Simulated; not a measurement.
# AuCa2Sb2, a composed functional: a self-consistent calculation at fixed positions

Program: an electronic-structure code (development build), plane waves with its own PAW datasets. The cell is a crystal's, with a point defect. It was generated, and needn't be a real material.

## Input

Lengths are in Å, energies in eV and positions fractional. Keys for the starting density, mixing and convergence are left out.

```yaml
crystal:
  lattice:
    - [2.310185, 4.006577, 0.0019]
    - [-2.318661, 4.011471, 0.001474]
    - [0.000721, 0.003294, 7.843725]
  atoms:
    - { symbol: Au, position: [0.676641, 0.649766, 0.760333] }
    - { symbol: Ca, position: [0.000952, 0.995724, 0.013471] }
    - { symbol: Ca, position: [0.006011, 0.004835, 0.490322] }
    - { symbol: Sb, position: [0.314987, 0.34572, 0.755515] }
    - { symbol: Sb, position: [0.674024, 0.654806, 0.229881] }
kpoints:
  mp_grid: { grid: [5, 5, 3], shift: [0.5, 0.0, 0.0] }
magnetization:
  spin_polarized: false
scf:
  occupations: { method: fermi_dirac }
  lower_state_search: "off"
hamiltonian:
  pseudopotentials: { kind: paw }
  xc: { exchange: { b88: 0.48, slater: 0.52 }, correlation: pbe }
basis:
  ecutwfc: 420
```

## Result

- Free energy: -29320.5075 eV per cell, -5864.1015 eV per atom (its zero depends on the PAW datasets)
- Energy extrapolated to zero smearing: -29320.4422 eV per cell
- Valence electrons: 69
- k-points at the start of the run: 38
- Spin: not polarised

Electrons near each atom are the smooth valence density's integral over a sphere (radii in Å: Au 1.40, Ca 1.40, Sb 1.40). The spheres may overlap, only waves up to 11 Å⁻¹ are summed, and the values aren't ionic charges.

| Atom | Electrons |
|---|---|
| Au 1 | 17.94 |
| Ca 2 | 8.42 |
| Ca 3 | 8.34 |
| Sb 4 | 13.27 |
| Sb 5 | 13.09 |

Long-wave Fourier components of the smooth valence density, as its integral over the cell times exp(-iG·r), in electrons:

| h k l | d, Å | Re | Im |
|---|---|---|---|
| 0 0 1 | 7.844 | 3.35 | 16.3 |
| 0 1 0 | 4.012 | -7.13 | 11.6 |
| 1 1 0 | 4.009 | -3.99 | -13.4 |
| 1 0 0 | 4.005 | -2.08 | 12.2 |
| 0 0 2 | 3.922 | -21.8 | -0.47 |
| 0 1 1 | 3.573 | 4.43 | -7.02 |
| 0 1 -1 | 3.572 | -7.24 | 10.7 |
| 1 1 1 | 3.571 | -6.73 | -8.71 |
| 1 1 -1 | 3.569 | 4.40 | 6.65 |
| 1 0 1 | 3.568 | 5.13 | -4.44 |
| 1 0 -1 | 3.566 | -7.30 | 8.02 |
| 0 1 2 | 2.805 | 27.1 | -8.79 |
| 1 1 2 | 2.805 | 22.6 | 9.19 |
| 0 1 -2 | 2.804 | 24.9 | -8.31 |

This state isn't known to be the ground state.
